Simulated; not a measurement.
# CsIReIn3, r2SCAN: a self-consistent calculation at fixed positions

Program: an electronic-structure code (development build), plane waves with its own PAW datasets. The cell is a stack of two films. It was generated, and needn't be a real material.

## Input

Lengths are in Å, energies in eV and positions fractional. Keys for the starting density, mixing and convergence are left out.

```yaml
crystal:
  lattice:
    - [4.465149, -0.033629, 0.076855]
    - [-0.033629, 4.574006, -0.060693]
    - [0.164531, -0.129931, 10.119728]
  atoms:
    - { symbol: Cs, position: [0.130945, 0.433303, 0.118087] }
    - { symbol: I, position: [0.622443, 0.906066, 0.365794] }
    - { symbol: Re, position: [0.620842, 0.003591, 0.610645] }
    - { symbol: In, position: [0.56968, 0.522822, 0.81125] }
    - { symbol: In, position: [0.055991, 0.959591, 0.831744] }
    - { symbol: In, position: [0.109018, 0.514132, 0.609996] }
kpoints:
  mp_grid: { grid: [4, 4, 2], shift: [0.0, 0.5, 0.5] }
magnetization:
  spin_polarized: false
scf:
  occupations: { method: fermi_dirac }
  lower_state_search: "off"
hamiltonian:
  pseudopotentials: { kind: paw }
  xc: r2scan
basis:
  ecutwfc: 500
```

## Result

- Free energy: -40928.1288 eV per cell, -6821.3548 eV per atom (its zero depends on the PAW datasets)
- Energy extrapolated to zero smearing: -40928.0281 eV per cell
- Valence electrons: 80
- k-points at the start of the run: 16
- Spin: not polarised

Electrons near each atom are the smooth valence density's integral over a sphere (radii in Å: Cs 1.40, I 1.40, Re 1.40, In 1.40). The spheres may overlap, only waves up to 11 Å⁻¹ are summed, and the values aren't ionic charges.

| Atom | Electrons |
|---|---|
| Cs 1 | 6.69 |
| I 2 | 15.20 |
| Re 3 | 13.37 |
| In 4 | 11.47 |
| In 5 | 11.44 |
| In 6 | 11.36 |

Long-wave Fourier components of the smooth valence density, as its integral over the cell times exp(-iG·r), in electrons:

| h k l | d, Å | Re | Im |
|---|---|---|---|
| 0 0 1 | 10.113 | -14.6 | 21.6 |
| 0 0 2 | 5.056 | -9.89 | 2.35 |
| 0 1 0 | 4.572 | 7.49 | 9.81 |
| 1 0 0 | 4.463 | -6.07 | 7.63 |
| 0 1 -1 | 4.207 | -10.6 | -0.23 |
| 1 0 1 | 4.134 | 12.3 | -5.65 |
| 0 1 1 | 4.127 | -10.0 | -9.52 |
| 1 0 -1 | 4.034 | 7.43 | -13.5 |
| 0 1 -2 | 3.436 | 10.4 | -15.7 |
| 1 0 2 | 3.402 | -6.72 | -10.9 |
| 0 0 3 | 3.371 | -0.22 | 2.72 |
| 0 1 2 | 3.349 | -9.22 | 10.0 |
| 1 0 -2 | 3.292 | 11.6 | 6.54 |
| 1 -1 0 | 3.217 | -2.08 | 17.1 |

This state isn't known to be the ground state.
